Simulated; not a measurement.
# Ge2Ga4, r2SCAN: a self-consistent calculation at fixed positions

Program: an electronic-structure code (development build), plane waves with its own PAW datasets. The cell is a known structure type with other elements put in, at an estimated volume. It was generated, and needn't be a real material.

## Input

Lengths are in Å, energies in eV and positions fractional. Keys for the starting density, mixing and convergence are left out.

```yaml
crystal:
  lattice:
    - [4.340367, 0.0, 0.0]
    - [-2.170183, 3.75887, 0.0]
    - [0.0, 0.0, 6.977767]
  atoms:
    - { symbol: Ge, position: [0.0, 0.0, 0.25] }
    - { symbol: Ge, position: [0.0, 0.0, 0.75] }
    - { symbol: Ga, position: [0.3333, 0.6667, 0.45] }
    - { symbol: Ga, position: [0.6666, 0.3333, 0.95] }
    - { symbol: Ga, position: [0.3333, 0.6667, 0.05] }
    - { symbol: Ga, position: [0.6667, 0.3334, 0.55] }
kpoints:
  mp_grid: { grid: [5, 5, 3], shift: [0.0, 0.0, 0.0] }
magnetization:
  spin_polarized: false
scf:
  occupations: { method: fermi_dirac }
  lower_state_search: "off"
hamiltonian:
  pseudopotentials: { kind: paw }
  xc: r2scan
basis:
  ecutwfc: 500
```

## Result

- Free energy: -23765.3046 eV per cell, -3960.8841 eV per atom (its zero depends on the PAW datasets)
- Energy extrapolated to zero smearing: -23765.2718 eV per cell
- Valence electrons: 80
- k-points at the start of the run: 24
- Spin: not polarised

Electrons near each atom are the smooth valence density's integral over a sphere (radii in Å: Ge 1.40, Ga 1.40). The spheres may overlap, only waves up to 11 Å⁻¹ are summed, and the values aren't ionic charges.

| Atom | Electrons |
|---|---|
| Ge 1 | 12.62 |
| Ge 2 | 12.62 |
| Ga 3 | 12.02 |
| Ga 4 | 12.02 |
| Ga 5 | 12.02 |
| Ga 6 | 12.02 |

Long-wave Fourier components of the smooth valence density, as its integral over the cell times exp(-iG·r), in electrons:

| h k l | d, Å | Re | Im |
|---|---|---|---|
| 1 0 0 | 3.759 | 1.33 | 0.00 |
| 0 1 0 | 3.759 | 1.33 | 0.00 |
| 1 -1 0 | 3.759 | 1.32 | -0.01 |
| 0 0 2 | 3.489 | 10.9 | 0.00 |
| 0 1 1 | 3.309 | 10.2 | 0.00 |
| 0 1 -1 | 3.309 | -10.2 | 0.00 |
| 1 0 1 | 3.309 | -10.2 | 0.00 |
| 1 0 -1 | 3.309 | 10.2 | 0.00 |
| 1 -1 1 | 3.309 | 10.2 | 0.00 |
| 1 -1 -1 | 3.309 | -10.2 | 0.00 |
| 0 1 2 | 2.557 | -30.8 | 0.00 |
| 0 1 -2 | 2.557 | -30.8 | 0.00 |
| 1 0 2 | 2.557 | -30.8 | 0.00 |
| 1 0 -2 | 2.557 | -30.8 | 0.00 |

This state isn't known to be the ground state.
